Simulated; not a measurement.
# CrTm, r2SCAN: a self-consistent calculation at fixed positions

Program: an electronic-structure code (development build), plane waves with its own PAW datasets. The cell is a known structure type with other elements put in, at an estimated volume. It was generated, and needn't be a real material.

## Input

Lengths are in Å, energies in eV and positions fractional. Keys for the starting density, mixing and convergence are left out.

```yaml
crystal:
  lattice:
    - [0.0, 2.57642238, 2.57642238]
    - [2.57642238, 0.0, 2.57642238]
    - [2.57642238, 2.57642238, 0.0]
  atoms:
    - { symbol: Cr, position: [0.0, 0.0, 0.0] }
    - { symbol: Tm, position: [0.5, 0.5, 0.5] }
kpoints:
  mp_grid: { grid: [6, 6, 6], shift: [0.0, 0.0, 0.0] }
magnetization:
  spin_polarized: true
scf:
  occupations: { method: fermi_dirac }
hamiltonian:
  pseudopotentials: { kind: paw }
  xc: r2scan
basis:
  ecutwfc: 500
```

## Result

- Free energy: -16302.8220 eV per cell, -8151.4110 eV per atom (its zero depends on the PAW datasets)
- Energy extrapolated to zero smearing: -16302.7768 eV per cell
- Valence electrons: 37
- k-points at the start of the run: 112 (the crystal's symmetry wasn't imposed)
- Spin: collinear
- Total spin moment of the cell: about 5.3 μB

Electrons near each atom are the smooth valence density's integral over a sphere (radii in Å: Cr 1.40, Tm 1.40). The spheres may overlap, only waves up to 11 Å⁻¹ are summed, and the values aren't ionic charges. The spin moments are the program's own, from other spheres that don't overlap.

| Atom | Electrons | Spin moment, μB |
|---|---|---|
| Cr 1 | 13.71 | 3.25 |
| Tm 2 | 21.29 | 1.74 |

Long-wave Fourier components of the smooth valence density, as its integral over the cell times exp(-iG·r), in electrons:

| h k l | d, Å | Re | Im |
|---|---|---|---|
| 0 0 1 | 2.975 | -6.22 | 0.00 |
| 0 1 0 | 2.975 | -6.22 | 0.00 |
| 1 0 0 | 2.975 | -6.22 | 0.00 |
| 1 1 1 | 2.975 | -6.25 | 0.00 |
| 0 1 1 | 2.576 | 22.6 | 0.00 |
| 1 0 1 | 2.576 | 22.6 | 0.00 |
| 1 1 0 | 2.576 | 22.6 | 0.00 |
| 1 2 1 | 1.822 | 16.5 | 0.00 |
| 2 1 1 | 1.822 | 16.5 | 0.00 |
| 0 1 -1 | 1.822 | 16.5 | 0.00 |
| 1 0 -1 | 1.822 | 16.5 | 0.00 |
| 1 1 2 | 1.822 | 16.5 | 0.00 |
| 1 -1 0 | 1.822 | 16.5 | 0.00 |
| 0 1 2 | 1.554 | -3.69 | 0.00 |

This state isn't known to be the ground state. An open f shell has many self-consistent states, and a run often ends in a higher one.
